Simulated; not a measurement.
# SrNiO2, HSE06: a self-consistent calculation at fixed positions

Program: an electronic-structure code (development build), plane waves with its own PAW datasets. The cell is a known structure type with other elements put in, at an estimated volume. It was generated, and needn't be a real material.

## Input

Lengths are in Å, energies in eV and positions fractional. Keys for the starting density, mixing and convergence are left out.

```yaml
crystal:
  lattice:
    - [1.643299, 2.846275, 0.0]
    - [-1.643299, 2.846275, 0.0]
    - [0.0, -1.897517, 5.468559]
  atoms:
    - { symbol: Sr, position: [0.0, 0.0, 0.0], spin: 0.0 }
    - { symbol: Ni, position: [0.5, 0.5, 0.5], spin: 2.0 }
    - { symbol: O, position: [0.2397, 0.2397, 0.7191], spin: 0.0 }
    - { symbol: O, position: [0.7603, 0.7603, 0.2809], spin: 0.0 }
kpoints:
  mp_grid: { grid: [4, 4, 2], shift: [0, 0, 0] }
magnetization:
  spin_polarized: true
scf:
  occupations: { method: fermi_dirac }
hamiltonian:
  pseudopotentials: { kind: paw }
  xc: hse06
basis:
  ecutwfc: 420
```

## Result

The hybrid ran on the mesh above. Its free energy and density were then corrected to a 6×6×4 mesh, by adding the change that a PBE run showed between the two meshes.

- Free energy: -10521.4813 eV per cell, -2630.3703 eV per atom (its zero depends on the PAW datasets)
- Valence electrons: 40
- k-points at the start of the run: 14
- Spin: collinear
- Total spin moment of the cell: about 2.0 μB

Electrons near each atom are the smooth valence density's integral over a sphere (radii in Å: Sr 1.40, Ni 1.38, O 0.95). The spheres may overlap, only waves up to 11 Å⁻¹ are summed, and the values aren't ionic charges. The spin moments are the program's own, from other spheres that don't overlap.

| Atom | Electrons | Spin moment, μB |
|---|---|---|
| Sr 1 | 8.26 | 0.01 |
| Ni 2 | 17.01 | 1.74 |
| O 3 | 5.68 | 0.13 |
| O 4 | 5.68 | 0.13 |

Long-wave Fourier components of the smooth valence density, as its integral over the cell times exp(-iG·r), in electrons:

| h k l | d, Å | Re | Im |
|---|---|---|---|
| 0 0 1 | 5.469 | -10.8 | 0.00 |
| 1 0 0 | 2.804 | -8.12 | 0.00 |
| 1 1 -1 | 2.804 | -8.12 | 0.00 |
| 0 1 0 | 2.804 | -8.12 | 0.00 |
| 0 0 2 | 2.734 | 9.02 | 0.00 |
| 1 0 -1 | 2.689 | 8.44 | 0.00 |
| 0 1 -1 | 2.689 | 8.44 | 0.00 |
| 1 1 0 | 2.689 | 8.43 | 0.00 |
| 1 0 1 | 2.338 | 22.2 | 0.00 |
| 0 1 1 | 2.338 | 22.2 | 0.00 |
| 1 1 -2 | 2.338 | 22.2 | 0.00 |
| 1 0 -2 | 2.150 | -6.31 | 0.00 |
| 0 1 -2 | 2.150 | -6.31 | 0.00 |
| 1 1 1 | 2.150 | -6.31 | 0.00 |

This state isn't known to be the ground state.
